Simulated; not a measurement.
# P2Ir2N2, r2SCAN: a self-consistent calculation at fixed positions

Program: an electronic-structure code (development build), plane waves with its own PAW datasets. The cell is a known structure type with other elements put in, at an estimated volume. It was generated, and needn't be a real material.

## Input

Lengths are in Å, energies in eV and positions fractional. Keys for the starting density, mixing and convergence are left out.

```yaml
crystal:
  lattice:
    - [1.502487, 2.60238, 0.0]
    - [-1.502487, 2.60238, 0.0]
    - [0.0, 0.0, 9.827023]
  atoms:
    - { symbol: P, position: [0.0, 0.0, 4.0e-05] }
    - { symbol: P, position: [0.0, 0.0, 0.50004] }
    - { symbol: Ir, position: [0.3333, 0.3334, 0.2466] }
    - { symbol: Ir, position: [0.6666, 0.6667, 0.7466] }
    - { symbol: "N", position: [0.6667, 0.6666, 0.098] }
    - { symbol: "N", position: [0.3334, 0.3333, 0.598] }
kpoints:
  mp_grid: { grid: [7, 7, 2], shift: [0.0, 0.0, 0.5] }
magnetization:
  spin_polarized: false
scf:
  occupations: { method: fermi_dirac }
  lower_state_search: "off"
hamiltonian:
  pseudopotentials: { kind: paw }
  xc: r2scan
basis:
  ecutwfc: 500
```

## Result

- Free energy: -26176.3018 eV per cell, -4362.7170 eV per atom (its zero depends on the PAW datasets)
- Energy extrapolated to zero smearing: -26176.2218 eV per cell
- Valence electrons: 54
- k-points at the start of the run: 28
- Spin: not polarised

Electrons near each atom are the smooth valence density's integral over a sphere (radii in Å: P 1.39, Ir 1.40, N 1.02). The spheres may overlap, only waves up to 11 Å⁻¹ are summed, and the values aren't ionic charges.

| Atom | Electrons |
|---|---|
| P 1 | 4.75 |
| P 2 | 4.75 |
| Ir 3 | 15.83 |
| Ir 4 | 15.83 |
| N 5 | 4.94 |
| N 6 | 4.94 |

Long-wave Fourier components of the smooth valence density, as its integral over the cell times exp(-iG·r), in electrons:

| h k l | d, Å | Re | Im |
|---|---|---|---|
| 0 0 2 | 4.913 | -18.1 | -8.97 |
| 0 1 0 | 2.602 | -9.16 | 0.00 |
| 1 0 0 | 2.602 | -9.16 | 0.00 |
| 1 1 0 | 2.602 | -9.15 | 0.00 |
| 0 1 1 | 2.516 | -11.4 | 3.69 |
| 0 1 -1 | 2.516 | 11.4 | 3.68 |
| 1 0 1 | 2.516 | -11.4 | 3.68 |
| 1 0 -1 | 2.516 | 11.4 | 3.69 |
| 1 1 1 | 2.516 | 11.4 | -3.69 |
| 1 1 -1 | 2.516 | -11.4 | -3.69 |
| 0 0 4 | 2.457 | 13.3 | -2.01 |
| 0 1 2 | 2.300 | 7.77 | 2.73 |
| 0 1 -2 | 2.300 | 7.77 | -2.73 |
| 1 0 2 | 2.300 | 7.77 | 2.73 |

This state isn't known to be the ground state.
